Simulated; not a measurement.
# Pd2MnSb, HSE06: a self-consistent calculation at fixed positions

Program: an electronic-structure code (development build), plane waves with its own PAW datasets. The cell is a known structure type with other elements put in, at an estimated volume. It was generated, and needn't be a real material.

## Input

Lengths are in Å, energies in eV and positions fractional. Keys for the starting density, mixing and convergence are left out.

```yaml
crystal:
  lattice:
    - [0.0, 3.13105008, 3.13105008]
    - [3.13105008, 0.0, 3.13105008]
    - [3.13105008, 3.13105008, 0.0]
  atoms:
    - { symbol: Pd, position: [0.25, 0.25, 0.25], spin: 1.0 }
    - { symbol: Pd, position: [0.75, 0.75, 0.75], spin: 1.0 }
    - { symbol: Mn, position: [0.5, 0.5, 0.5], spin: 4.5 }
    - { symbol: Sb, position: [0.0, 0.0, 0.0] }
kpoints:
  mp_grid: { grid: [3, 3, 3], shift: [0, 0, 0] }
magnetization:
  spin_polarized: true
scf:
  occupations: { method: fermi_dirac, width: 0.1368 }
hamiltonian:
  pseudopotentials: { kind: paw }
  xc: hse06
basis:
  ecutwfc: 420
```

## Result

The hybrid ran on the mesh above. Its free energy and density were then corrected to a 5×5×5 mesh, by adding the change that a PBE run showed between the two meshes.

- Free energy: -24339.8927 eV per cell, -6084.9732 eV per atom (its zero depends on the PAW datasets)
- Valence electrons: 66
- k-points at the start of the run: 4
- Spin: collinear
- Total spin moment of the cell: about 4.2 μB

Electrons near each atom are the smooth valence density's integral over a sphere (radii in Å: Pd 1.40, Mn 1.40, Sb 1.40). The spheres may overlap, only waves up to 11 Å⁻¹ are summed, and the values aren't ionic charges. The spin moments are the program's own, from other spheres that don't overlap.

| Atom | Electrons | Spin moment, μB |
|---|---|---|
| Pd 1 | 17.59 | 0.09 |
| Pd 2 | 17.59 | 0.09 |
| Mn 3 | 14.22 | 4.33 |
| Sb 4 | 13.35 | -0.02 |

Long-wave Fourier components of the smooth valence density, as its integral over the cell times exp(-iG·r), in electrons:

| h k l | d, Å | Re | Im |
|---|---|---|---|
| 0 0 1 | 3.615 | -1.25 | 0.00 |
| 0 1 0 | 3.615 | -1.25 | 0.00 |
| 1 0 0 | 3.615 | -1.25 | 0.00 |
| 1 1 1 | 3.615 | -1.25 | 0.00 |
| 0 1 1 | 3.131 | -4.45 | 0.00 |
| 1 0 1 | 3.131 | -4.45 | 0.00 |
| 1 1 0 | 3.131 | -4.45 | 0.00 |
| 0 1 -1 | 2.214 | 32.0 | 0.00 |
| 1 0 -1 | 2.214 | 32.0 | 0.00 |
| 1 1 2 | 2.214 | 32.0 | 0.00 |
| 1 2 1 | 2.214 | 32.0 | 0.00 |
| 1 -1 0 | 2.214 | 32.0 | 0.00 |
| 2 1 1 | 2.214 | 32.0 | 0.00 |
| 0 1 2 | 1.888 | -1.67 | 0.00 |

This state isn't known to be the ground state.
